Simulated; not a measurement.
# Cu4La4Mg2, PBE: a self-consistent calculation at fixed positions

Program: an electronic-structure code (development build), plane waves with its own PAW datasets. The cell matches entry 7222590 of the Crystallography Open Database, at 1.008 times its volume per atom.

## Input

Lengths are in Å, energies in eV and positions fractional. Keys for the starting density, mixing and convergence are left out.

```yaml
crystal:
  lattice:
    - [7.942333, 0.0, 0.0]
    - [0.0, 7.942333, 0.0]
    - [0.0, 0.0, 3.973824]
  atoms:
    - { symbol: Cu, position: [0.3805, 0.8805, 0.0] }
    - { symbol: Cu, position: [0.1195, 0.3805, 0.0] }
    - { symbol: Cu, position: [0.6195, 0.1195, 0.0] }
    - { symbol: Cu, position: [0.8805, 0.6195, 0.0] }
    - { symbol: La, position: [0.17368, 0.67368, 0.5] }
    - { symbol: La, position: [0.32632, 0.17368, 0.5] }
    - { symbol: La, position: [0.82632, 0.32632, 0.5] }
    - { symbol: La, position: [0.67368, 0.82632, 0.5] }
    - { symbol: Mg, position: [0.0, 0.0, 0.0] }
    - { symbol: Mg, position: [0.5, 0.5, 0.0] }
kpoints:
  mp_grid: { grid: [3, 3, 5], shift: [0.0, 0.0, 0.0] }
magnetization:
  spin_polarized: false
scf:
  occupations: { method: fermi_dirac }
  lower_state_search: "off"
hamiltonian:
  pseudopotentials: { kind: paw }
  xc: pbe
basis:
  ecutwfc: 420
```

## Result

- Free energy: -55350.8198 eV per cell, -5535.0820 eV per atom (its zero depends on the PAW datasets)
- Energy extrapolated to zero smearing: -55350.6679 eV per cell
- Valence electrons: 140
- k-points at the start of the run: 9
- Spin: not polarised

Electrons near each atom are the smooth valence density's integral over a sphere (radii in Å: Cu 1.40, La 1.40, Mg 1.40). The spheres may overlap, only waves up to 11 Å⁻¹ are summed, and the values aren't ionic charges.

| Atom | Electrons |
|---|---|
| Cu 1 | 18.45 |
| Cu 2 | 18.45 |
| Cu 3 | 18.45 |
| Cu 4 | 18.45 |
| La 5 | 8.25 |
| La 6 | 8.25 |
| La 7 | 8.25 |
| La 8 | 8.25 |
| Mg 9 | 8.89 |
| Mg 10 | 8.89 |

Long-wave Fourier components of the smooth valence density, as its integral over the cell times exp(-iG·r), in electrons:

| h k l | d, Å | Re | Im |
|---|---|---|---|
| 1 1 0 | 5.616 | -26.5 | 0.00 |
| 1 -1 0 | 5.616 | -26.5 | 0.00 |
| 0 0 1 | 3.974 | 57.1 | 0.00 |
| 0 2 0 | 3.971 | 6.88 | 0.00 |
| 2 0 0 | 3.971 | 6.88 | 0.00 |
| 1 2 0 | 3.552 | 27.6 | 0.00 |
| 1 -2 0 | 3.552 | -27.6 | 0.00 |
| 2 1 0 | 3.552 | -27.6 | 0.00 |
| 2 -1 0 | 3.552 | 27.6 | 0.00 |
| 1 1 1 | 3.244 | -13.7 | 0.00 |
| 1 1 -1 | 3.244 | -13.7 | 0.00 |
| 1 -1 1 | 3.244 | -13.7 | 0.00 |
| 1 -1 -1 | 3.244 | -13.7 | 0.00 |
| 0 2 1 | 2.809 | 25.7 | 0.00 |

This state isn't known to be the ground state.
